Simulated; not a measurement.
# PrPt2, a composed functional: a self-consistent calculation at fixed positions

Program: an electronic-structure code (development build), plane waves with its own PAW datasets. The cell is a known structure type with other elements put in, at an estimated volume. It was generated, and needn't be a real material.

## Input

Lengths are in Å, energies in eV and positions fractional. Keys for the starting density, mixing and convergence are left out.

```yaml
crystal:
  lattice:
    - [0.0, 2.94876625, 2.94876625]
    - [2.94876625, 0.0, 2.94876625]
    - [2.94876625, 2.94876625, 0.0]
  atoms:
    - { symbol: Pr, position: [0.0, 0.0, 0.0], spin: 2.0 }
    - { symbol: Pt, position: [0.25, 0.25, 0.25], spin: 0.0 }
    - { symbol: Pt, position: [0.75, 0.75, 0.75], spin: 0.0 }
kpoints:
  mp_grid: { grid: [5, 5, 5], shift: [0, 0, 0] }
magnetization:
  spin_polarized: true
scf:
  occupations: { method: methfessel_paxton, width: 0.0763 }
hamiltonian:
  pseudopotentials: { kind: paw }
  xc: { exchange: pbesol, correlation: pbesol, exx: { coeff: 0.425 } }
basis:
  ecutwfc: 420
```

## Result

- Free energy: -31784.6058 eV per cell, -10594.8686 eV per atom (its zero depends on the PAW datasets)
- Energy extrapolated to zero smearing: -31784.6058 eV per cell
- Valence electrons: 49
- k-points at the start of the run: 10
- Spin: collinear
- Total spin moment of the cell: about 2.0 μB

Electrons near each atom are the smooth valence density's integral over a sphere (radii in Å: Pr 1.40, Pt 1.40). The spheres may overlap, only waves up to 11 Å⁻¹ are summed, and the values aren't ionic charges. The spin moments are the program's own, from other spheres that don't overlap.

| Atom | Electrons | Spin moment, μB |
|---|---|---|
| Pr 1 | 11.38 | 1.91 |
| Pt 2 | 17.53 | -0.03 |
| Pt 3 | 17.53 | -0.03 |

Long-wave Fourier components of the smooth valence density, as its integral over the cell times exp(-iG·r), in electrons:

| h k l | d, Å | Re | Im |
|---|---|---|---|
| 0 0 1 | 3.405 | 6.61 | 0.00 |
| 0 1 0 | 3.405 | 6.60 | 0.00 |
| 1 0 0 | 3.405 | 6.61 | 0.00 |
| 1 1 1 | 3.405 | 6.60 | 0.00 |
| 0 1 1 | 2.949 | -16.0 | 0.00 |
| 1 0 1 | 2.949 | -16.0 | 0.00 |
| 1 1 0 | 2.949 | -16.0 | 0.00 |
| 0 1 -1 | 2.085 | 16.5 | 0.00 |
| 1 0 -1 | 2.085 | 16.5 | 0.00 |
| 1 1 2 | 2.085 | 16.5 | 0.00 |
| 1 2 1 | 2.085 | 16.5 | 0.00 |
| 1 -1 0 | 2.085 | 16.5 | 0.00 |
| 2 1 1 | 2.085 | 16.5 | 0.00 |
| 1 1 -1 | 1.778 | 1.46 | 0.00 |

A later search on this cell and these settings reached a lower state, so the state above isn't the ground state. An open f shell has many self-consistent states, and a run often ends in a higher one.
